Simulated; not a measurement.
# Pd3S8P2Cu, PBE: a self-consistent calculation at fixed positions

Program: an electronic-structure code (development build), plane waves with its own PAW datasets. The cell is a crystal's, with a point defect. It was generated, and needn't be a real material.

## Input

Lengths are in Å, energies in eV and positions fractional. Keys for the starting density, mixing and convergence are left out.

```yaml
crystal:
  lattice:
    - [6.983168, 0.015079, 0.024484]
    - [-3.478525, 6.068359, -0.014118]
    - [0.025928, -0.002293, 7.418855]
  atoms:
    - { symbol: Pd, position: [0.501317, 0.005029, 0.997108] }
    - { symbol: Pd, position: [0.999112, 0.503713, 0.000384] }
    - { symbol: Pd, position: [0.50225, 0.510815, 0.997523] }
    - { symbol: S, position: [0.188389, 0.838123, 0.179433] }
    - { symbol: S, position: [0.166734, 0.359888, 0.179657] }
    - { symbol: S, position: [0.645138, 0.834245, 0.190137] }
    - { symbol: S, position: [0.822126, 0.172454, 0.828522] }
    - { symbol: S, position: [0.341125, 0.170537, 0.82296] }
    - { symbol: S, position: [0.828352, 0.671087, 0.823363] }
    - { symbol: P, position: [0.33644, 0.682311, 0.290007] }
    - { symbol: P, position: [0.66174, 0.325586, 0.698832] }
    - { symbol: S, position: [0.337788, 0.66814, 0.578054] }
    - { symbol: S, position: [0.658809, 0.320138, 0.417905] }
    - { symbol: Cu, position: [0.910707, 0.943485, 0.492238] }
kpoints:
  mp_grid: { grid: [3, 3, 3], shift: [0.0, 0.0, 0.5] }
magnetization:
  spin_polarized: false
scf:
  occupations: { method: fermi_dirac }
  lower_state_search: "off"
hamiltonian:
  pseudopotentials: { kind: paw }
  xc: pbe
basis:
  ecutwfc: 420
```

## Result

- Free energy: -36272.1159 eV per cell, -2590.8654 eV per atom (its zero depends on the PAW datasets)
- Energy extrapolated to zero smearing: -36272.0455 eV per cell
- Valence electrons: 131
- k-points at the start of the run: 14
- Spin: not polarised

Electrons near each atom are the smooth valence density's integral over a sphere (radii in Å: Pd 1.40, S 1.32, P 1.39, Cu 1.40). The spheres may overlap, only waves up to 11 Å⁻¹ are summed, and the values aren't ionic charges.

| Atom | Electrons |
|---|---|
| Pd 1 | 17.52 |
| Pd 2 | 17.40 |
| Pd 3 | 17.36 |
| S 4 | 5.55 |
| S 5 | 5.45 |
| S 6 | 5.54 |
| S 7 | 5.47 |
| S 8 | 5.40 |
| S 9 | 5.31 |
| P 10 | 5.53 |
| P 11 | 5.05 |
| S 12 | 5.22 |
| S 13 | 5.26 |
| Cu 14 | 17.83 |

Long-wave Fourier components of the smooth valence density, as its integral over the cell times exp(-iG·r), in electrons:

| h k l | d, Å | Re | Im |
|---|---|---|---|
| 0 0 1 | 7.419 | 33.5 | -0.86 |
| 0 1 0 | 6.076 | -3.26 | 7.29 |
| 1 0 0 | 6.066 | -7.34 | 9.38 |
| 1 -1 0 | 6.043 | -5.17 | 4.35 |
| 1 0 1 | 4.709 | -31.1 | -9.42 |
| 0 1 -1 | 4.702 | -33.7 | -4.29 |
| 1 -1 1 | 4.700 | -16.4 | -2.61 |
| 0 1 1 | 4.699 | -16.0 | -5.62 |
| 1 0 -1 | 4.683 | -14.4 | -7.99 |
| 1 -1 -1 | 4.671 | -34.7 | -3.97 |
| 0 0 2 | 3.709 | 42.8 | 2.85 |
| 1 1 0 | 3.510 | 0.76 | 12.1 |
| 1 -2 0 | 3.497 | 6.92 | -5.15 |
| 2 -1 0 | 3.491 | 2.76 | 10.4 |

This state isn't known to be the ground state.
